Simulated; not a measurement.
# Rb2RuCl6, a composed functional: a self-consistent calculation at fixed positions

Program: an electronic-structure code (development build), plane waves with its own PAW datasets. The cell is a known structure type with other elements put in, then strained and with its atoms displaced. It was generated, and needn't be a real material.

## Input

Lengths are in Å, energies in eV and positions fractional. Keys for the starting density, mixing and convergence are left out.

```yaml
crystal:
  lattice:
    - [0.10259, 5.039011, 4.973251]
    - [4.942739, 0.070275, 5.005566]
    - [4.922284, 5.050872, 0.090729]
  atoms:
    - { symbol: Rb, position: [0.250424, 0.209729, 0.314084] }
    - { symbol: Rb, position: [0.740284, 0.750054, 0.790643] }
    - { symbol: Ru, position: [0.020755, 0.036081, 0.96214] }
    - { symbol: Cl, position: [0.736827, 0.201043, 0.274429] }
    - { symbol: Cl, position: [0.239248, 0.767866, 0.257158] }
    - { symbol: Cl, position: [0.267822, 0.735952, 0.798681] }
    - { symbol: Cl, position: [0.782922, 0.276077, 0.721281] }
    - { symbol: Cl, position: [0.279936, 0.230279, 0.769205] }
    - { symbol: Cl, position: [0.722937, 0.798697, 0.227794] }
kpoints:
  mp_grid: { grid: [3, 3, 3], shift: [0.5, 0.0, 0.0] }
magnetization:
  spin_polarized: false
scf:
  occupations: { method: fermi_dirac }
  lower_state_search: "off"
hamiltonian:
  pseudopotentials: { kind: paw }
  xc: { exchange: { pbe: 0.84, rpbe: 0.16 }, correlation: lyp }
basis:
  ecutwfc: 420
```

## Result

- Free energy: -18911.7846 eV per cell, -2101.3094 eV per atom (its zero depends on the PAW datasets)
- Energy extrapolated to zero smearing: -18911.6263 eV per cell
- Valence electrons: 76
- k-points at the start of the run: 14
- Spin: not polarised

Electrons near each atom are the smooth valence density's integral over a sphere (radii in Å: Rb 1.40, Ru 1.40, Cl 1.28). The spheres may overlap, only waves up to 11 Å⁻¹ are summed, and the values aren't ionic charges.

| Atom | Electrons |
|---|---|
| Rb 1 | 7.47 |
| Rb 2 | 7.45 |
| Ru 3 | 14.94 |
| Cl 4 | 6.18 |
| Cl 5 | 6.16 |
| Cl 6 | 6.20 |
| Cl 7 | 6.19 |
| Cl 8 | 6.23 |
| Cl 9 | 6.17 |

Long-wave Fourier components of the smooth valence density, as its integral over the cell times exp(-iG·r), in electrons:

| h k l | d, Å | Re | Im |
|---|---|---|---|
| 1 1 1 | 5.811 | 16.0 | -1.67 |
| 0 1 0 | 5.703 | 18.3 | -2.62 |
| 0 0 1 | 5.670 | 13.2 | 3.04 |
| 1 0 0 | 5.651 | 11.3 | -1.78 |
| 1 0 1 | 5.009 | 10.4 | 2.67 |
| 1 1 0 | 4.943 | 9.51 | -5.70 |
| 0 1 1 | 4.880 | 11.2 | 1.42 |
| 2 1 1 | 3.538 | 11.7 | -2.04 |
| 1 1 2 | 3.524 | 11.5 | -1.37 |
| 1 2 1 | 3.517 | 12.0 | -6.10 |
| 0 1 -1 | 3.498 | 9.78 | 5.43 |
| 1 -1 0 | 3.467 | 11.4 | 1.93 |
| 1 0 -1 | 3.430 | 10.4 | -3.16 |
| 2 1 2 | 3.040 | 8.61 | -0.33 |

This state isn't known to be the ground state.
